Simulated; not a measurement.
# Sb2Nb6, r2SCAN: a self-consistent calculation at fixed positions

Program: an electronic-structure code (development build), plane waves with its own PAW datasets. The cell is a known structure type with other elements put in, at an estimated volume. It was generated, and needn't be a real material.

## Input

Lengths are in Å, energies in eV and positions fractional. Keys for the starting density, mixing and convergence are left out.

```yaml
crystal:
  lattice:
    - [5.0513442, 0.0, 0.0]
    - [-2.5256716, 4.37459602, 0.0]
    - [0.0, 0.0, 8.95752817]
  atoms:
    - { symbol: Sb, position: [0.3333, 0.6667, 0.25] }
    - { symbol: Sb, position: [0.6666, 0.3333, 0.75] }
    - { symbol: Nb, position: [0.0, 0.0, 0.25] }
    - { symbol: Nb, position: [0.0, 0.0, 0.75] }
    - { symbol: Nb, position: [0.3333, 0.6667, 0.583] }
    - { symbol: Nb, position: [0.6666, 0.3333, 0.083] }
    - { symbol: Nb, position: [0.3333, 0.6667, 0.917] }
    - { symbol: Nb, position: [0.6667, 0.3334, 0.417] }
kpoints:
  mp_grid: { grid: [4, 4, 2], shift: [0.0, 0.0, 0.0] }
magnetization:
  spin_polarized: false
scf:
  occupations: { method: gaussian, width: 0.0769 }
  lower_state_search: "off"
hamiltonian:
  pseudopotentials: { kind: paw }
  xc: r2scan
basis:
  ecutwfc: 500
```

## Result

- Free energy: -40375.3887 eV per cell, -5046.9236 eV per atom (its zero depends on the PAW datasets)
- Energy extrapolated to zero smearing: -40375.3665 eV per cell
- Valence electrons: 108
- k-points at the start of the run: 20
- Spin: not polarised

Electrons near each atom are the smooth valence density's integral over a sphere (radii in Å: Sb 1.40, Nb 1.40). The spheres may overlap, only waves up to 11 Å⁻¹ are summed, and the values aren't ionic charges.

| Atom | Electrons |
|---|---|
| Sb 1 | 13.18 |
| Sb 2 | 13.18 |
| Nb 3 | 11.02 |
| Nb 4 | 11.02 |
| Nb 5 | 11.02 |
| Nb 6 | 11.02 |
| Nb 7 | 11.02 |
| Nb 8 | 11.02 |

Long-wave Fourier components of the smooth valence density, as its integral over the cell times exp(-iG·r), in electrons:

| h k l | d, Å | Re | Im |
|---|---|---|---|
| 0 0 2 | 4.479 | -22.8 | 0.00 |
| 0 1 0 | 4.375 | -11.3 | 0.00 |
| 1 0 0 | 4.375 | -11.3 | -0.01 |
| 1 -1 0 | 4.375 | -11.3 | -0.01 |
| 0 1 1 | 3.931 | 3.59 | 0.00 |
| 0 1 -1 | 3.931 | -3.58 | 0.00 |
| 1 0 1 | 3.931 | -3.59 | -0.01 |
| 1 0 -1 | 3.931 | 3.58 | 0.00 |
| 1 -1 1 | 3.931 | 3.59 | 0.00 |
| 1 -1 -1 | 3.931 | -3.59 | 0.00 |
| 0 1 2 | 3.130 | -11.8 | 0.00 |
| 0 1 -2 | 3.130 | -11.8 | 0.00 |
| 1 0 2 | 3.130 | -11.8 | 0.01 |
| 1 0 -2 | 3.130 | -11.8 | 0.00 |

This state isn't known to be the ground state.
